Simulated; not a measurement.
# Bi4Fe4O12, PBE +U: a self-consistent calculation at fixed positions

Program: an electronic-structure code (development build), plane waves with its own PAW datasets. The cell matches entry 2102916 of the Crystallography Open Database, at 1.032 times its volume per atom.

## Input

Lengths are in Å, energies in eV and positions fractional. Keys for the starting density, mixing and convergence are left out.

```yaml
crystal:
  lattice:
    - [0.0, 3.27049212, 9.40354922]
    - [5.6646484, 0.0, 0.0]
    - [0.0, -3.27048201, 4.70177461]
  atoms:
    - { symbol: Bi, position: [0.0, 0.0, 0.0] }
    - { symbol: Bi, position: [0.5, 0.5, 0.0] }
    - { symbol: Bi, position: [0.0, 0.5, 0.5] }
    - { symbol: Bi, position: [0.5, 0.0, 0.5] }
    - { symbol: Fe, position: [0.22182, 0.0, 0.22182] }
    - { symbol: Fe, position: [0.72182, 0.5, 0.22182] }
    - { symbol: Fe, position: [0.22182, 0.5, 0.72182] }
    - { symbol: Fe, position: [0.72182, 0.0, 0.72182] }
    - { symbol: O, position: [0.46224, 0.9399, 0.93644] }
    - { symbol: O, position: [0.96224, 0.4399, 0.93644] }
    - { symbol: O, position: [0.16929, 0.76715, 0.52234] }
    - { symbol: O, position: [0.66929, 0.26715, 0.52234] }
    - { symbol: O, position: [0.22939, 0.29295, 0.40214] }
    - { symbol: O, position: [0.72939, 0.79295, 0.40214] }
    - { symbol: O, position: [0.22939, 0.20705, 0.90214] }
    - { symbol: O, position: [0.72939, 0.70705, 0.90214] }
    - { symbol: O, position: [0.46224, 0.5601, 0.43644] }
    - { symbol: O, position: [0.96224, 0.0601, 0.43644] }
    - { symbol: O, position: [0.16929, 0.73285, 0.02234] }
    - { symbol: O, position: [0.66929, 0.23285, 0.02234] }
kpoints:
  mp_grid: { grid: [3, 3, 4], shift: [0.0, 0.0, 0.5] }
magnetization:
  spin_polarized: true
scf:
  occupations: { method: fermi_dirac }
hamiltonian:
  pseudopotentials: { kind: paw }
  xc: pbe
  hubbard:
    projectors: all-electron-ortho-atomic
    sites: [{ species: Fe, l: d, u: 3.38, j: 0.53 }]
basis:
  ecutwfc: 420
```

## Result

- Free energy: -74307.0381 eV per cell, -3715.3519 eV per atom (its zero depends on the PAW datasets)
- Energy extrapolated to zero smearing: -74307.0380 eV per cell
- Valence electrons: 196
- k-points at the start of the run: 18 (the crystal's symmetry wasn't imposed)
- Spin: collinear
- Total spin moment of the cell: about 0.0 μB

Electrons near each atom are the smooth valence density's integral over a sphere (radii in Å: Bi 1.40, Fe 1.40, O 0.95). The spheres may overlap, only waves up to 11 Å⁻¹ are summed, and the values aren't ionic charges. The spin moments are the program's own, from other spheres that don't overlap.

| Atom | Electrons | Spin moment, μB |
|---|---|---|
| Bi 1 | 12.57 | 0.00 |
| Bi 2 | 12.57 | 0.00 |
| Bi 3 | 12.57 | 0.00 |
| Bi 4 | 12.57 | 0.00 |
| Fe 5 | 15.66 | 3.75 |
| Fe 6 | 15.66 | 3.75 |
| Fe 7 | 15.66 | -3.75 |
| Fe 8 | 15.66 | -3.75 |
| O 9 | 5.65 | 0.05 |
| O 10 | 5.65 | 0.05 |
| O 11 | 5.65 | 0.05 |
| O 12 | 5.65 | 0.05 |
| O 13 | 5.65 | 0.05 |
| O 14 | 5.65 | 0.05 |
| O 15 | 5.65 | -0.05 |
| O 16 | 5.65 | -0.05 |
| O 17 | 5.65 | -0.05 |
| O 18 | 5.65 | -0.05 |
| O 19 | 5.65 | -0.05 |
| O 20 | 5.65 | -0.05 |

Long-wave Fourier components of the smooth valence density, as its integral over the cell times exp(-iG·r), in electrons:

| h k l | d, Å | Re | Im |
|---|---|---|---|
| 2 0 0 | 4.027 | -20.4 | -31.1 |
| 1 1 1 | 4.027 | -20.4 | -31.1 |
| 1 -1 1 | 4.027 | -20.4 | -31.1 |
| 3 1 1 | 2.863 | 53.6 | 16.2 |
| 3 -1 1 | 2.863 | 53.6 | 16.2 |
| 2 0 2 | 2.863 | 53.6 | 16.2 |
| 0 2 0 | 2.832 | 53.4 | 0.00 |
| 1 1 -1 | 2.832 | 53.4 | 0.00 |
| 1 -1 -1 | 2.832 | 53.4 | 0.00 |
| 3 1 0 | 2.426 | 16.6 | -13.7 |
| 3 -1 0 | 2.426 | -16.6 | 13.7 |
| 2 2 1 | 2.426 | -16.6 | 13.7 |
| 2 -2 1 | 2.426 | 16.6 | -13.7 |
| 1 1 2 | 2.426 | 16.6 | -13.7 |

This state isn't known to be the ground state.
